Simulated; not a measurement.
# S4Na2Cr2, r2SCAN: a self-consistent calculation at fixed positions

Program: an electronic-structure code (development build), plane waves with its own PAW datasets. The cell matches entry 1539842 of the Crystallography Open Database, at 0.983 times its volume per atom.

## Input

Lengths are in Å, energies in eV and positions fractional. Keys for the starting density, mixing and convergence are left out.

```yaml
crystal:
  lattice:
    - [1.74510942, -1.00753967, 12.97313346]
    - [-1.74510942, 1.00753967, 6.48656673]
    - [1.74510942, 3.022619, 0.0]
  atoms:
    - { symbol: S, position: [0.264, 0.264, 0.0] }
    - { symbol: S, position: [0.764, 0.264, 0.5] }
    - { symbol: S, position: [0.236, 0.736, 0.5] }
    - { symbol: S, position: [0.736, 0.736, 0.0] }
    - { symbol: Na, position: [0.0, 0.5, 0.5] }
    - { symbol: Na, position: [0.5, 0.5, 0.0] }
    - { symbol: Cr, position: [0.0, 0.0, 0.0] }
    - { symbol: Cr, position: [0.5, 0.0, 0.5] }
kpoints:
  mp_grid: { grid: [3, 6, 5], shift: [0.5, 0.5, 0.0] }
magnetization:
  spin_polarized: true
scf:
  occupations: { method: fermi_dirac, width: 0.024 }
hamiltonian:
  pseudopotentials: { kind: paw }
  xc: r2scan
basis:
  ecutwfc: 500
```

## Result

- Free energy: -13375.9444 eV per cell, -1671.9931 eV per atom (its zero depends on the PAW datasets)
- Energy extrapolated to zero smearing: -13375.9444 eV per cell
- Valence electrons: 70
- k-points at the start of the run: 27
- Spin: collinear
- Total spin moment of the cell: about 6.0 μB

Electrons near each atom are the smooth valence density's integral over a sphere (radii in Å: S 1.32, Na 1.40, Cr 1.40). The spheres may overlap, only waves up to 11 Å⁻¹ are summed, and the values aren't ionic charges. The spin moments are the program's own, from other spheres that don't overlap.

| Atom | Electrons | Spin moment, μB |
|---|---|---|
| S 1 | 5.49 | -0.05 |
| S 2 | 5.49 | -0.05 |
| S 3 | 5.49 | -0.05 |
| S 4 | 5.49 | -0.05 |
| Na 5 | 8.37 | 0.00 |
| Na 6 | 8.37 | 0.00 |
| Cr 7 | 13.33 | 2.79 |
| Cr 8 | 13.33 | 2.79 |

Long-wave Fourier components of the smooth valence density, as its integral over the cell times exp(-iG·r), in electrons:

| h k l | d, Å | Re | Im |
|---|---|---|---|
| 2 1 0 | 6.487 | 14.1 | 0.00 |
| 4 2 0 | 3.243 | 22.8 | 0.00 |
| 1 0 1 | 2.987 | 4.39 | 0.00 |
| 1 0 -1 | 2.987 | 4.39 | 0.00 |
| 0 1 0 | 2.987 | 4.39 | 0.00 |
| 1 1 -1 | 2.886 | 21.4 | 0.00 |
| 1 1 1 | 2.886 | 21.4 | 0.00 |
| 2 0 0 | 2.886 | 21.4 | 0.00 |
| 3 1 1 | 2.567 | 36.3 | 0.00 |
| 3 1 -1 | 2.567 | 36.3 | 0.00 |
| 2 2 0 | 2.567 | 36.3 | 0.00 |
| 3 2 1 | 2.387 | 1.07 | 0.00 |
| 3 2 -1 | 2.387 | 1.07 | 0.00 |
| 4 1 0 | 2.387 | 1.07 | 0.00 |

This state isn't known to be the ground state.
